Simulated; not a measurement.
# Hg4S2O8, PBE: a self-consistent calculation at fixed positions

Program: an electronic-structure code (development build), plane waves with its own PAW datasets. The cell is strained, with displaced atoms. It was generated, and needn't be a real material.

## Input

Lengths are in Å, energies in eV and positions fractional. Keys for the starting density, mixing and convergence are left out.

```yaml
crystal:
  lattice:
    - [6.24426, -0.020802, 0.125881]
    - [-0.014678, 4.352013, 0.028209]
    - [-0.078406, 0.054041, 8.21552]
  atoms:
    - { symbol: Hg, position: [0.193172, 0.052508, 0.974995] }
    - { symbol: Hg, position: [0.802973, 0.051137, 0.519341] }
    - { symbol: Hg, position: [0.809365, 0.947715, 0.01865] }
    - { symbol: Hg, position: [0.192219, 0.949379, 0.481687] }
    - { symbol: S, position: [0.499564, 0.564909, 0.249176] }
    - { symbol: S, position: [0.502948, 0.434311, 0.748559] }
    - { symbol: O, position: [0.698876, 0.389084, 0.260152] }
    - { symbol: O, position: [0.3084, 0.392799, 0.24046] }
    - { symbol: O, position: [0.304279, 0.605156, 0.742291] }
    - { symbol: O, position: [0.698297, 0.614776, 0.759999] }
    - { symbol: O, position: [0.504708, 0.767595, 0.105961] }
    - { symbol: O, position: [0.492335, 0.764893, 0.396943] }
    - { symbol: O, position: [0.499667, 0.230718, 0.892099] }
    - { symbol: O, position: [0.504196, 0.236037, 0.606565] }
kpoints:
  mp_grid: { grid: [3, 4, 3], shift: [0.0, 0.5, 0.5] }
magnetization:
  spin_polarized: false
scf:
  occupations: { method: fermi_dirac }
  lower_state_search: "off"
hamiltonian:
  pseudopotentials: { kind: paw }
  xc: pbe
basis:
  ecutwfc: 420
```

## Result

- Free energy: -61589.7022 eV per cell, -4399.2644 eV per atom (its zero depends on the PAW datasets)
- Energy extrapolated to zero smearing: -61589.7022 eV per cell
- Valence electrons: 140
- k-points at the start of the run: 18
- Spin: not polarised

Electrons near each atom are the smooth valence density's integral over a sphere (radii in Å: Hg 1.40, S 1.32, O 0.95). The spheres may overlap, only waves up to 11 Å⁻¹ are summed, and the values aren't ionic charges.

| Atom | Electrons |
|---|---|
| Hg 1 | 18.59 |
| Hg 2 | 18.58 |
| Hg 3 | 18.59 |
| Hg 4 | 18.58 |
| S 5 | 10.58 |
| S 6 | 10.63 |
| O 7 | 5.92 |
| O 8 | 6.02 |
| O 9 | 5.95 |
| O 10 | 5.95 |
| O 11 | 6.00 |
| O 12 | 5.94 |
| O 13 | 6.00 |
| O 14 | 6.00 |

Long-wave Fourier components of the smooth valence density, as the integral over the cell of the density times exp(-iG·r), in electrons:

| h k l | d, Å | Re | Im |
|---|---|---|---|
| 0 0 1 | 8.215 | -0.16 | 1.01 |
| 1 0 0 | 6.245 | -14.5 | 0.31 |
| 1 0 1 | 4.997 | 0.95 | 0.13 |
| 1 0 -1 | 4.946 | 0.17 | -0.17 |
| 0 1 0 | 4.352 | 38.5 | -0.04 |
| 0 0 2 | 4.107 | 36.4 | 1.05 |
| 0 1 1 | 3.866 | 4.40 | 0.83 |
| 0 1 -1 | 3.825 | -4.35 | -0.59 |
| 1 -1 0 | 3.582 | 27.5 | -0.05 |
| 1 1 0 | 3.559 | 27.2 | 0.43 |
| 1 0 2 | 3.449 | 37.7 | 0.62 |
| 1 0 -2 | 3.415 | 14.9 | -0.25 |
| 1 -1 -1 | 3.289 | 7.83 | -0.46 |
| 1 1 1 | 3.286 | -25.2 | -0.51 |

This state isn't known to be the ground state.
